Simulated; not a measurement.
# Br4Mg2, r2SCAN: a self-consistent calculation at fixed positions

Program: an electronic-structure code (development build), plane waves with its own PAW datasets. The cell is a crystal's, with a point defect. It was generated, and needn't be a real material.

## Input

Lengths are in Å, energies in eV and positions fractional. Keys for the starting density, mixing and convergence are left out.

```yaml
crystal:
  lattice:
    - [5.585122, 3.176613, -0.02995]
    - [-1.850179, 3.156646, 0.003805]
    - [-0.02773, -0.00879, 6.159228]
  atoms:
    - { symbol: Br, position: [0.993258, 0.017234, 0.99349] }
    - { symbol: Mg, position: [0.465664, 0.631572, 0.029487] }
    - { symbol: Br, position: [0.207859, 0.541154, 0.271799] }
    - { symbol: Mg, position: [0.646148, 0.975392, 0.248854] }
    - { symbol: Br, position: [0.367079, 0.95419, 0.778079] }
    - { symbol: Br, position: [0.832896, 0.454348, 0.743386] }
kpoints:
  mp_grid: { grid: [3, 5, 3], shift: [0.0, 0.0, 0.5] }
magnetization:
  spin_polarized: false
scf:
  occupations: { method: methfessel_paxton, width: 0.0383 }
  lower_state_search: "off"
hamiltonian:
  pseudopotentials: { kind: paw }
  xc: r2scan
total_charge: -2
basis:
  ecutwfc: 500
```

## Result

- Free energy: -15009.3453 eV per cell, -2501.5575 eV per atom (its zero depends on the PAW datasets)
- Energy extrapolated to zero smearing: -15009.3453 eV per cell
- Valence electrons: 50
- k-points at the start of the run: 23
- Spin: not polarised

Electrons near each atom are the smooth valence density's integral over a sphere (radii in Å: Br 1.40, Mg 1.40). The spheres may overlap, only waves up to 11 Å⁻¹ are summed, and the values aren't ionic charges.

| Atom | Electrons |
|---|---|
| Br 1 | 6.53 |
| Mg 2 | 9.97 |
| Br 3 | 6.38 |
| Mg 4 | 9.10 |
| Br 5 | 6.48 |
| Br 6 | 6.36 |

Long-wave Fourier components of the smooth valence density, as its integral over the cell times exp(-iG·r), in electrons:

| h k l | d, Å | Re | Im |
|---|---|---|---|
| 1 0 0 | 6.425 | -7.90 | 0.69 |
| 0 0 1 | 6.159 | 14.5 | -4.70 |
| 1 0 -1 | 4.467 | -4.88 | -6.36 |
| 1 0 1 | 4.426 | -3.12 | 3.16 |
| 0 1 0 | 3.659 | 2.37 | 7.53 |
| 2 0 0 | 3.212 | 3.20 | 0.70 |
| 1 -1 0 | 3.197 | -3.28 | 12.0 |
| 1 1 0 | 3.162 | 1.83 | -2.31 |
| 0 1 1 | 3.148 | 2.57 | 2.07 |
| 0 1 -1 | 3.143 | -3.21 | 7.98 |
| 0 0 2 | 3.079 | -6.38 | -1.20 |
| 2 0 -1 | 2.859 | 21.7 | 2.15 |
| 1 -1 -1 | 2.845 | -6.74 | 6.11 |
| 2 0 1 | 2.837 | -3.11 | 4.84 |

This state isn't known to be the ground state.
